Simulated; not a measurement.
# Ba2O6LuY, PBEsol: a self-consistent calculation at fixed positions

Program: an electronic-structure code (development build), plane waves with its own PAW datasets. The cell is a known structure type with other elements put in, then strained and with its atoms displaced. It was generated, and needn't be a real material.

## Input

Lengths are in Å, energies in eV and positions fractional. Keys for the starting density, mixing and convergence are left out.

```yaml
crystal:
  lattice:
    - [0.013613, 4.133891, 4.120638]
    - [4.175162, -0.021409, 4.15566]
    - [4.164238, 4.157989, -0.010485]
  atoms:
    - { symbol: Ba, position: [0.252908, 0.24618, 0.246833] }
    - { symbol: Ba, position: [0.74137, 0.75681, 0.756843] }
    - { symbol: O, position: [0.757741, 0.244691, 0.249638] }
    - { symbol: O, position: [0.256334, 0.748205, 0.248807] }
    - { symbol: O, position: [0.251745, 0.746993, 0.744136] }
    - { symbol: O, position: [0.75317, 0.243383, 0.743313] }
    - { symbol: O, position: [0.246891, 0.254278, 0.746893] }
    - { symbol: O, position: [0.750418, 0.745879, 0.249692] }
    - { symbol: Lu, position: [0.007107, 0.990577, 0.009327] }
    - { symbol: "Y", position: [0.492097, 0.493716, 0.50509] }
kpoints:
  mp_grid: { grid: [4, 4, 4], shift: [0.0, 0.0, 0.0] }
magnetization:
  spin_polarized: false
scf:
  occupations: { method: fermi_dirac }
  lower_state_search: "off"
hamiltonian:
  pseudopotentials: { kind: paw }
  xc: pbesol
basis:
  ecutwfc: 420
```

## Result

- Free energy: -33508.5853 eV per cell, -3350.8585 eV per atom (its zero depends on the PAW datasets)
- Energy extrapolated to zero smearing: -33508.4670 eV per cell
- Valence electrons: 92
- k-points at the start of the run: 36
- Spin: not polarised

Electrons near each atom are the smooth valence density's integral over a sphere (radii in Å: Ba 1.40, O 0.95, Lu 1.40, Y 1.40). The spheres may overlap, only waves up to 11 Å⁻¹ are summed, and the values aren't ionic charges.

| Atom | Electrons |
|---|---|
| Ba 1 | 7.38 |
| Ba 2 | 7.38 |
| O 3 | 5.67 |
| O 4 | 5.71 |
| O 5 | 5.67 |
| O 6 | 5.64 |
| O 7 | 5.69 |
| O 8 | 5.65 |
| Lu 9 | 23.71 |
| Y 10 | 9.92 |

Long-wave Fourier components of the smooth valence density, as its integral over the cell times exp(-iG·r), in electrons:

| h k l | d, Å | Re | Im |
|---|---|---|---|
| 0 1 0 | 4.823 | 13.5 | 0.94 |
| 0 0 1 | 4.806 | 13.0 | -0.99 |
| 1 1 1 | 4.790 | 11.9 | -1.39 |
| 1 0 0 | 4.769 | 12.9 | -1.33 |
| 0 1 1 | 4.163 | 26.8 | 0.46 |
| 1 0 1 | 4.157 | 26.7 | -1.86 |
| 1 1 0 | 4.143 | 26.8 | 0.68 |
| 0 1 -1 | 2.951 | 19.9 | 2.55 |
| 1 2 1 | 2.945 | 19.9 | 0.57 |
| 1 1 2 | 2.942 | 19.9 | -2.18 |
| 1 -1 0 | 2.940 | 19.8 | -0.45 |
| 1 0 -1 | 2.928 | 19.8 | 0.83 |
| 2 1 1 | 2.918 | 19.6 | -1.14 |
| 0 2 1 | 2.515 | 10.6 | 0.77 |

This state isn't known to be the ground state.
